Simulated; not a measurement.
# GeTe, r2SCAN: a self-consistent calculation at fixed positions

Program: an electronic-structure code (development build), plane waves with its own PAW datasets. The cell is a known structure type with other elements put in, at an estimated volume. It was generated, and needn't be a real material.

## Input

Lengths are in Å, energies in eV and positions fractional. Keys for the starting density, mixing and convergence are left out.

```yaml
crystal:
  lattice:
    - [0.0, 2.909576, 2.909576]
    - [2.909576, 0.0, 2.909576]
    - [2.909576, 2.909576, 0.0]
  atoms:
    - { symbol: Ge, position: [0.0, 0.0, 0.0] }
    - { symbol: Te, position: [0.5, 0.5, 0.5] }
kpoints:
  mp_grid: { grid: [5, 5, 5], shift: [0.0, 0.0, 0.0] }
magnetization:
  spin_polarized: false
scf:
  occupations: { method: fermi_dirac }
  lower_state_search: "off"
hamiltonian:
  pseudopotentials: { kind: paw }
  xc: r2scan
basis:
  ecutwfc: 500
```

## Result

- Free energy: -11297.6494 eV per cell, -5648.8247 eV per atom (its zero depends on the PAW datasets)
- Energy extrapolated to zero smearing: -11297.6391 eV per cell
- Valence electrons: 30
- k-points at the start of the run: 10
- Spin: not polarised

Electrons near each atom are the smooth valence density's integral over a sphere (radii in Å: Ge 1.40, Te 1.40). The spheres may overlap, only waves up to 11 Å⁻¹ are summed, and the values aren't ionic charges.

| Atom | Electrons |
|---|---|
| Ge 1 | 12.62 |
| Te 2 | 14.08 |

Long-wave Fourier components of the smooth valence density, as its integral over the cell times exp(-iG·r), in electrons:

| h k l | d, Å | Re | Im |
|---|---|---|---|
| 0 1 0 | 3.360 | -0.08 | 0.00 |
| 1 0 0 | 3.360 | -0.08 | 0.00 |
| 0 0 1 | 3.360 | -0.08 | 0.00 |
| 1 1 1 | 3.360 | -0.08 | 0.00 |
| 0 1 1 | 2.910 | 18.6 | 0.00 |
| 1 0 1 | 2.910 | 18.6 | 0.00 |
| 1 1 0 | 2.910 | 18.6 | 0.00 |
| 1 -1 0 | 2.057 | 13.6 | 0.00 |
| 0 1 -1 | 2.057 | 13.6 | 0.00 |
| 1 0 -1 | 2.057 | 13.6 | 0.00 |
| 1 2 1 | 2.057 | 13.6 | 0.00 |
| 2 1 1 | 2.057 | 13.6 | 0.00 |
| 1 1 2 | 2.057 | 13.6 | 0.00 |
| 1 -1 1 | 1.754 | 1.60 | 0.00 |

This state isn't known to be the ground state.
